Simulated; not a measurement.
# Tb2Cu2Sb4, PBE: a self-consistent calculation at fixed positions

Program: an electronic-structure code (development build), plane waves with its own PAW datasets. The cell is strained, with displaced atoms. It was generated, and needn't be a real material.

## Input

Lengths are in Å, energies in eV and positions fractional. Keys for the starting density, mixing and convergence are left out.

```yaml
crystal:
  lattice:
    - [4.229565, 0.087377, 0.058317]
    - [0.087377, 4.054842, -0.032382]
    - [0.135477, -0.075227, 9.57128]
  atoms:
    - { symbol: Tb, position: [0.277068, 0.215094, 0.732097], spin: 6.0 }
    - { symbol: Tb, position: [0.763851, 0.737797, 0.271825], spin: 6.0 }
    - { symbol: Cu, position: [0.802767, 0.211301, 0.99264], spin: 1.0 }
    - { symbol: Cu, position: [0.263813, 0.75392, 0.012232], spin: 1.0 }
    - { symbol: Sb, position: [0.809962, 0.292907, 0.497672] }
    - { symbol: Sb, position: [0.24299, 0.761596, 0.510847] }
    - { symbol: Sb, position: [0.25736, 0.178989, 0.177287] }
    - { symbol: Sb, position: [0.693396, 0.710054, 0.828838] }
kpoints:
  mp_grid: { grid: [4, 5, 2], shift: [0.0, 0.0, 0.5] }
magnetization:
  spin_polarized: true
scf:
  occupations: { method: fermi_dirac, width: 0.0176 }
hamiltonian:
  pseudopotentials: { kind: paw }
  xc: pbe
basis:
  ecutwfc: 420
```

## Result

- Free energy: -59078.1942 eV per cell, -7384.7743 eV per atom (its zero depends on the PAW datasets)
- Energy extrapolated to zero smearing: -59078.1928 eV per cell
- Valence electrons: 136
- k-points at the start of the run: 20
- Spin: collinear
- Total spin moment of the cell: about 11.6 μB

Electrons near each atom are the smooth valence density's integral over a sphere (radii in Å: Tb 1.40, Cu 1.40, Sb 1.40). The spheres may overlap, only waves up to 11 Å⁻¹ are summed, and the values aren't ionic charges. The spin moments are the program's own, from other spheres that don't overlap.

| Atom | Electrons | Spin moment, μB |
|---|---|---|
| Tb 1 | 16.99 | 5.82 |
| Tb 2 | 16.94 | 5.82 |
| Cu 3 | 18.58 | 0.00 |
| Cu 4 | 18.76 | -0.01 |
| Sb 5 | 13.38 | -0.04 |
| Sb 6 | 13.40 | -0.03 |
| Sb 7 | 13.39 | -0.01 |
| Sb 8 | 13.41 | -0.01 |

Long-wave Fourier components of the smooth valence density, as its integral over the cell times exp(-iG·r), in electrons:

| h k l | d, Å | Re | Im |
|---|---|---|---|
| 0 0 1 | 9.568 | 17.1 | 0.00 |
| 0 0 2 | 4.784 | 14.0 | -1.03 |
| 1 0 0 | 4.225 | 2.91 | -2.15 |
| 0 1 0 | 4.052 | 6.22 | 1.87 |
| 1 0 1 | 3.906 | 5.02 | -6.41 |
| 1 0 -1 | 3.825 | -9.80 | 5.60 |
| 0 1 -1 | 3.754 | -3.12 | 2.59 |
| 0 1 1 | 3.709 | 16.7 | -1.76 |
| 1 0 2 | 3.213 | -15.5 | -1.25 |
| 0 0 3 | 3.189 | 1.43 | 0.87 |
| 1 0 -2 | 3.123 | 35.7 | 0.65 |
| 0 1 -2 | 3.118 | 14.0 | 6.44 |
| 0 1 2 | 3.067 | -15.1 | -5.12 |
| 1 1 0 | 2.989 | 6.52 | -17.5 |

This state isn't known to be the ground state. An open f shell has many self-consistent states, and a run often ends in a higher one.
